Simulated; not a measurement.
# GeRb2Cl6, PBE0: a self-consistent calculation at fixed positions

Program: an electronic-structure code (development build), plane waves with its own PAW datasets. The cell is a known structure type with other elements put in, at an estimated volume. It was generated, and needn't be a real material.

## Input

Lengths are in Å, energies in eV and positions fractional. Keys for the starting density, mixing and convergence are left out.

```yaml
crystal:
  lattice:
    - [0.0, 5.06822, 5.06822]
    - [5.06822, 0.0, 5.06822]
    - [5.06822, 5.06822, 0.0]
  atoms:
    - { symbol: Ge, position: [0.0, 0.0, 0.0] }
    - { symbol: Rb, position: [0.25, 0.25, 0.25] }
    - { symbol: Rb, position: [0.75, 0.75, 0.75] }
    - { symbol: Cl, position: [0.755, 0.245, 0.245] }
    - { symbol: Cl, position: [0.245, 0.755, 0.245] }
    - { symbol: Cl, position: [0.245, 0.755, 0.755] }
    - { symbol: Cl, position: [0.755, 0.245, 0.755] }
    - { symbol: Cl, position: [0.245, 0.245, 0.755] }
    - { symbol: Cl, position: [0.755, 0.755, 0.245] }
kpoints:
  mp_grid: { grid: [2, 2, 2], shift: [0, 0, 0] }
magnetization:
  spin_polarized: false
scf:
  occupations: { method: fermi_dirac }
hamiltonian:
  pseudopotentials: { kind: paw }
  xc: pbe0
basis:
  ecutwfc: 420
```

## Result

The hybrid ran on the mesh above. Its free energy and density were then corrected to a 3×3×3 mesh, by adding the change that a PBE run showed between the two meshes.

- Free energy: -17329.2241 eV per cell, -1925.4693 eV per atom (its zero depends on the PAW datasets)
- Valence electrons: 74
- k-points at the start of the run: 3
- Spin: not polarised

Electrons near each atom are the smooth valence density's integral over a sphere (radii in Å: Ge 1.40, Rb 1.40, Cl 1.28). The spheres may overlap, only waves up to 11 Å⁻¹ are summed, and the values aren't ionic charges.

| Atom | Electrons |
|---|---|
| Ge 1 | 12.51 |
| Rb 2 | 7.45 |
| Rb 3 | 7.45 |
| Cl 4 | 6.17 |
| Cl 5 | 6.17 |
| Cl 6 | 6.17 |
| Cl 7 | 6.17 |
| Cl 8 | 6.17 |
| Cl 9 | 6.17 |

Long-wave Fourier components of the smooth valence density, as its integral over the cell times exp(-iG·r), in electrons:

| h k l | d, Å | Re | Im |
|---|---|---|---|
| 0 0 1 | 5.852 | 13.3 | 0.00 |
| 0 1 0 | 5.852 | 13.3 | 0.00 |
| 1 0 0 | 5.852 | 13.3 | 0.00 |
| 1 1 1 | 5.852 | 13.3 | 0.00 |
| 0 1 1 | 5.068 | 9.72 | 0.00 |
| 1 0 1 | 5.068 | 9.72 | 0.00 |
| 1 1 0 | 5.068 | 9.72 | 0.00 |
| 1 2 1 | 3.584 | 11.6 | 0.00 |
| 2 1 1 | 3.584 | 11.6 | 0.00 |
| 0 1 -1 | 3.584 | 11.6 | 0.00 |
| 1 0 -1 | 3.584 | 11.6 | 0.00 |
| 1 1 2 | 3.584 | 11.6 | 0.00 |
| 1 -1 0 | 3.584 | 11.6 | 0.00 |
| 0 1 2 | 3.056 | 9.30 | 0.00 |

This state isn't known to be the ground state.
